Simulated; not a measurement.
# Mo4O12, a composed functional: a self-consistent calculation at fixed positions

Program: an electronic-structure code (development build), plane waves with its own PAW datasets. The cell matches entry 9015401 of the Crystallography Open Database, at 0.982 times its volume per atom.

## Input

Lengths are in Å, energies in eV and positions fractional. Keys for the starting density, mixing and convergence are left out.

```yaml
crystal:
  lattice:
    - [3.937895, 0.0, 0.0]
    - [0.0, 13.774285, 0.0]
    - [0.0, 0.0, 3.674236]
  atoms:
    - { symbol: Mo, position: [0.0849, 0.10126, 0.25], spin: 2.0 }
    - { symbol: Mo, position: [0.9151, 0.89874, 0.75], spin: 2.0 }
    - { symbol: Mo, position: [0.5849, 0.39874, 0.75], spin: 2.0 }
    - { symbol: Mo, position: [0.4151, 0.60126, 0.25], spin: 2.0 }
    - { symbol: O, position: [0.035, 0.22139, 0.25] }
    - { symbol: O, position: [0.965, 0.77861, 0.75] }
    - { symbol: O, position: [0.535, 0.27861, 0.75] }
    - { symbol: O, position: [0.465, 0.72139, 0.25] }
    - { symbol: O, position: [0.5209, 0.08828, 0.25] }
    - { symbol: O, position: [0.4791, 0.91172, 0.75] }
    - { symbol: O, position: [0.0209, 0.41172, 0.75] }
    - { symbol: O, position: [0.9791, 0.58828, 0.25] }
    - { symbol: O, position: [0.5016, 0.4363, 0.25] }
    - { symbol: O, position: [0.4984, 0.5637, 0.75] }
    - { symbol: O, position: [0.0016, 0.0637, 0.75] }
    - { symbol: O, position: [0.9984, 0.9363, 0.25] }
kpoints:
  mp_grid: { grid: [5, 2, 5], shift: [0.0, 0.0, 0.5] }
magnetization:
  spin_polarized: true
scf:
  occupations: { method: gaussian, width: 0.1083 }
hamiltonian:
  pseudopotentials: { kind: paw }
  xc: { exchange: { rpw86: 0.77, b88: 0.23 }, correlation: pbe }
basis:
  ecutwfc: 420
```

## Result

- Free energy: -26830.8498 eV per cell, -1676.9281 eV per atom (its zero depends on the PAW datasets)
- Energy extrapolated to zero smearing: -26830.8498 eV per cell
- Valence electrons: 128
- k-points at the start of the run: 18
- Spin: collinear, with every site's spin moment under 0.01 μB

Electrons near each atom are the smooth valence density's integral over a sphere (radii in Å: Mo 1.40, O 0.95). The spheres may overlap, only waves up to 11 Å⁻¹ are summed, and the values aren't ionic charges.

| Atom | Electrons |
|---|---|
| Mo 1 | 14.21 |
| Mo 2 | 14.21 |
| Mo 3 | 14.21 |
| Mo 4 | 14.21 |
| O 5 | 5.74 |
| O 6 | 5.74 |
| O 7 | 5.74 |
| O 8 | 5.74 |
| O 9 | 5.78 |
| O 10 | 5.78 |
| O 11 | 5.78 |
| O 12 | 5.78 |
| O 13 | 5.82 |
| O 14 | 5.82 |
| O 15 | 5.82 |
| O 16 | 5.82 |

Long-wave Fourier components of the smooth valence density, as its integral over the cell times exp(-iG·r), in electrons:

| h k l | d, Å | Re | Im |
|---|---|---|---|
| 0 2 0 | 6.887 | 18.7 | 0.00 |
| 1 1 0 | 3.786 | 30.0 | 0.00 |
| 1 -1 0 | 3.786 | 30.0 | 0.00 |
| 0 4 0 | 3.444 | -25.7 | 0.00 |
| 1 2 0 | 3.418 | -15.8 | 0.00 |
| 1 -2 0 | 3.418 | 15.8 | 0.00 |
| 0 2 1 | 3.242 | -40.5 | 0.00 |
| 0 2 -1 | 3.242 | 40.5 | 0.00 |
| 1 3 0 | 2.989 | -9.37 | 0.00 |
| 1 -3 0 | 2.989 | -9.37 | 0.00 |
| 1 0 1 | 2.687 | -15.1 | 0.00 |
| 1 0 -1 | 2.687 | 15.1 | 0.00 |
| 1 1 1 | 2.637 | -14.0 | 0.00 |
| 1 1 -1 | 2.637 | 14.0 | 0.00 |

This state isn't known to be the ground state.
